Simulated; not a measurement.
# ScOs, a composed functional: a self-consistent calculation at fixed positions

Program: an electronic-structure code (development build), plane waves with its own PAW datasets. The cell is a known structure type with other elements put in, then strained and with its atoms displaced. It was generated, and needn't be a real material.

## Input

Lengths are in Å, energies in eV and positions fractional. Keys for the starting density, mixing and convergence are left out.

```yaml
crystal:
  lattice:
    - [3.191297, -0.009998, -0.008655]
    - [-0.009998, 3.177681, 0.021174]
    - [-0.008655, 0.021174, 3.158048]
  atoms:
    - { symbol: Sc, position: [0.502819, 0.498212, 0.528395], spin: 0.0 }
    - { symbol: Os, position: [0.013849, 0.997319, 0.960865], spin: 2.0 }
kpoints:
  mp_grid: { grid: [6, 6, 6], shift: [0, 0, 0] }
magnetization:
  spin_polarized: true
scf:
  occupations: { method: fermi_dirac }
hamiltonian:
  pseudopotentials: { kind: paw }
  xc:
    exchange: hjs_pbesol
    correlation: pbesol
    exx: { coeff: 0.301, omega: 0.234 }
basis:
  ecutwfc: 420
```

## Result

- Free energy: -13414.9302 eV per cell, -6707.4651 eV per atom (its zero depends on the PAW datasets)
- Energy extrapolated to zero smearing: -13414.9168 eV per cell
- Valence electrons: 27
- k-points at the start of the run: 112
- Spin: collinear, with every site's spin moment under 0.01 μB

Electrons near each atom are the smooth valence density's integral over a sphere (radii in Å: Sc 1.40, Os 1.40). The spheres may overlap, only waves up to 11 Å⁻¹ are summed, and the values aren't ionic charges.

| Atom | Electrons |
|---|---|
| Sc 1 | 10.00 |
| Os 2 | 14.99 |

Long-wave Fourier components of the smooth valence density, as its integral over the cell times exp(-iG·r), in electrons:

| h k l | d, Å | Re | Im |
|---|---|---|---|
| 1 0 0 | 3.191 | 3.02 | -0.73 |
| 0 1 0 | 3.177 | 3.04 | 0.09 |
| 0 0 1 | 3.158 | 2.81 | 3.56 |
| 1 -1 0 | 2.259 | 10.9 | -0.79 |
| 0 1 1 | 2.255 | 10.7 | 0.85 |
| 1 0 -1 | 2.251 | 10.5 | -1.30 |
| 1 1 0 | 2.245 | 10.9 | -0.47 |
| 1 0 1 | 2.239 | 10.7 | 0.08 |
| 0 1 -1 | 2.225 | 10.5 | -0.53 |
| 1 -1 -1 | 1.849 | 0.51 | -2.00 |
| 1 1 1 | 1.834 | 0.69 | 1.38 |
| 1 -1 1 | 1.826 | 0.71 | 1.31 |
| 1 1 -1 | 1.825 | 0.52 | -1.89 |
| 2 0 0 | 1.596 | 5.63 | -0.61 |

This state isn't known to be the ground state.
